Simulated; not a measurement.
# K2As2Sn2O, a composed functional: a self-consistent calculation at fixed positions

Program: an electronic-structure code (development build), plane waves with its own PAW datasets. The cell is a crystal's, with a point defect. It was generated, and needn't be a real material.

## Input

Lengths are in Å, energies in eV and positions fractional. Keys for the starting density, mixing and convergence are left out.

```yaml
crystal:
  lattice:
    - [4.249413, 0.000164, -0.099063]
    - [-2.124564, 3.499858, 0.040642]
    - [-0.310116, -0.032136, 12.654231]
  atoms:
    - { symbol: K, position: [0.314831, 0.598787, 0.004063] }
    - { symbol: K, position: [0.581294, 0.265868, 0.521938] }
    - { symbol: As, position: [0.305258, 0.649211, 0.682849] }
    - { symbol: As, position: [0.673194, 0.285076, 0.180666] }
    - { symbol: Sn, position: [0.929465, 0.89278, 0.252878] }
    - { symbol: Sn, position: [0.062944, 0.004432, 0.762377] }
    - { symbol: O, position: [0.738249, 0.28512, 0.798019] }
kpoints:
  mp_grid: { grid: [3, 4, 1], shift: [0, 0, 0] }
magnetization:
  spin_polarized: false
scf:
  occupations: { method: fermi_dirac, width: 0.0242 }
hamiltonian:
  pseudopotentials: { kind: paw }
  xc:
    exchange: hjs_pbesol
    correlation: pbesol
    exx: { coeff: 0.288, omega: 0.291 }
basis:
  ecutwfc: 420
```

## Result

The hybrid ran on the mesh above. Its free energy and density were then corrected to a 5×5×2 mesh, by adding the change that a PBEsol run showed between the two meshes.

- Free energy: -25220.9797 eV per cell, -3602.9971 eV per atom (its zero depends on the PAW datasets)
- Valence electrons: 82
- k-points at the start of the run: 7
- Spin: not polarised

Electrons near each atom are the smooth valence density's integral over a sphere (radii in Å: K 1.40, As 1.40, Sn 1.40, O 0.95). The spheres may overlap, only waves up to 11 Å⁻¹ are summed, and the values aren't ionic charges.

| Atom | Electrons |
|---|---|
| K 1 | 7.85 |
| K 2 | 7.87 |
| As 3 | 14.26 |
| As 4 | 14.35 |
| Sn 5 | 12.41 |
| Sn 6 | 12.26 |
| O 7 | 5.50 |

Long-wave Fourier components of the smooth valence density, as its integral over the cell times exp(-iG·r), in electrons:

| h k l | d, Å | Re | Im |
|---|---|---|---|
| 0 0 1 | 12.643 | 2.79 | 6.67 |
| 0 0 2 | 6.322 | -31.6 | -17.5 |
| 0 0 3 | 4.215 | -5.41 | -1.42 |
| 1 -1 0 | 3.630 | -5.48 | -4.61 |
| 1 0 0 | 3.630 | 0.24 | 2.32 |
| 1 0 -1 | 3.530 | -18.5 | 1.35 |
| 1 -1 -1 | 3.525 | 10.6 | 6.53 |
| 0 1 0 | 3.500 | 0.99 | -3.66 |
| 1 -1 1 | 3.454 | -12.6 | 0.00 |
| 1 0 1 | 3.450 | 22.7 | 1.90 |
| 0 1 -1 | 3.377 | 4.32 | 1.93 |
| 0 1 1 | 3.369 | -8.71 | -3.93 |
| 1 0 -2 | 3.209 | -14.3 | -15.2 |
| 1 -1 -2 | 3.201 | -8.37 | -4.98 |

This state isn't known to be the ground state.
